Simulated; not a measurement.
# Ce2In2S4As2, a composed functional: a self-consistent calculation at fixed positions

Program: an electronic-structure code (development build), plane waves with its own PAW datasets. The cell is a known structure type with other elements put in, at an estimated volume. It was generated, and needn't be a real material.

## Input

Lengths are in Å, energies in eV and positions fractional. Keys for the starting density, mixing and convergence are left out.

```yaml
crystal:
  lattice:
    - [4.13592217, 0.0, 0.0]
    - [0.0, 4.13043071, 0.0]
    - [0.0, 0.0, 13.16864383]
  atoms:
    - { symbol: Ce, position: [0.25, 0.25, 0.0985] }
    - { symbol: Ce, position: [0.75, 0.75, 0.9015] }
    - { symbol: In, position: [0.25, 0.25, 0.608] }
    - { symbol: In, position: [0.75, 0.75, 0.392] }
    - { symbol: S, position: [0.25, 0.25, 0.4077] }
    - { symbol: S, position: [0.75, 0.75, 0.5923] }
    - { symbol: S, position: [0.25, 0.25, 0.796] }
    - { symbol: S, position: [0.75, 0.75, 0.204] }
    - { symbol: As, position: [0.75, 0.25, 0.0] }
    - { symbol: As, position: [0.25, 0.75, 0.0] }
kpoints:
  mp_grid: { grid: [4, 4, 2], shift: [0.0, 0.5, 0.0] }
magnetization:
  spin_polarized: false
scf:
  occupations: { method: gaussian, width: 0.2002 }
  lower_state_search: "off"
hamiltonian:
  pseudopotentials: { kind: paw }
  xc: { exchange: { rpw86: 0.24, b88: 0.76 }, correlation: lyp }
basis:
  ecutwfc: 420
```

## Result

- Free energy: -37828.6388 eV per cell, -3782.8639 eV per atom (its zero depends on the PAW datasets)
- Energy extrapolated to zero smearing: -37828.6055 eV per cell
- Valence electrons: 104
- k-points at the start of the run: 12
- Spin: not polarised

Electrons near each atom are the smooth valence density's integral over a sphere (radii in Å: Ce 1.40, In 1.40, S 1.32, As 1.40). The spheres may overlap, only waves up to 11 Å⁻¹ are summed, and the values aren't ionic charges.

| Atom | Electrons |
|---|---|
| Ce 1 | 9.95 |
| Ce 2 | 9.95 |
| In 3 | 11.31 |
| In 4 | 11.31 |
| S 5 | 5.24 |
| S 6 | 5.24 |
| S 7 | 5.28 |
| S 8 | 5.28 |
| As 9 | 15.11 |
| As 10 | 15.11 |

Long-wave Fourier components of the smooth valence density, as its integral over the cell times exp(-iG·r), in electrons:

| h k l | d, Å | Re | Im |
|---|---|---|---|
| 0 0 1 | 13.169 | 21.9 | 0.00 |
| 0 0 2 | 6.584 | 33.9 | 0.00 |
| 0 0 3 | 4.389 | 24.3 | 0.00 |
| 1 0 1 | 3.946 | 6.96 | 0.00 |
| 1 0 -1 | 3.946 | -6.96 | 0.00 |
| 0 1 1 | 3.941 | 6.95 | 0.00 |
| 0 1 -1 | 3.941 | -6.95 | 0.00 |
| 1 0 2 | 3.502 | -17.7 | 0.00 |
| 1 0 -2 | 3.502 | 17.7 | 0.00 |
| 0 1 2 | 3.499 | -17.7 | 0.00 |
| 0 1 -2 | 3.499 | 17.7 | 0.00 |
| 0 0 4 | 3.292 | -3.01 | 0.00 |
| 1 0 3 | 3.010 | -4.44 | 0.00 |
| 1 0 -3 | 3.010 | 4.44 | 0.00 |

This state isn't known to be the ground state.
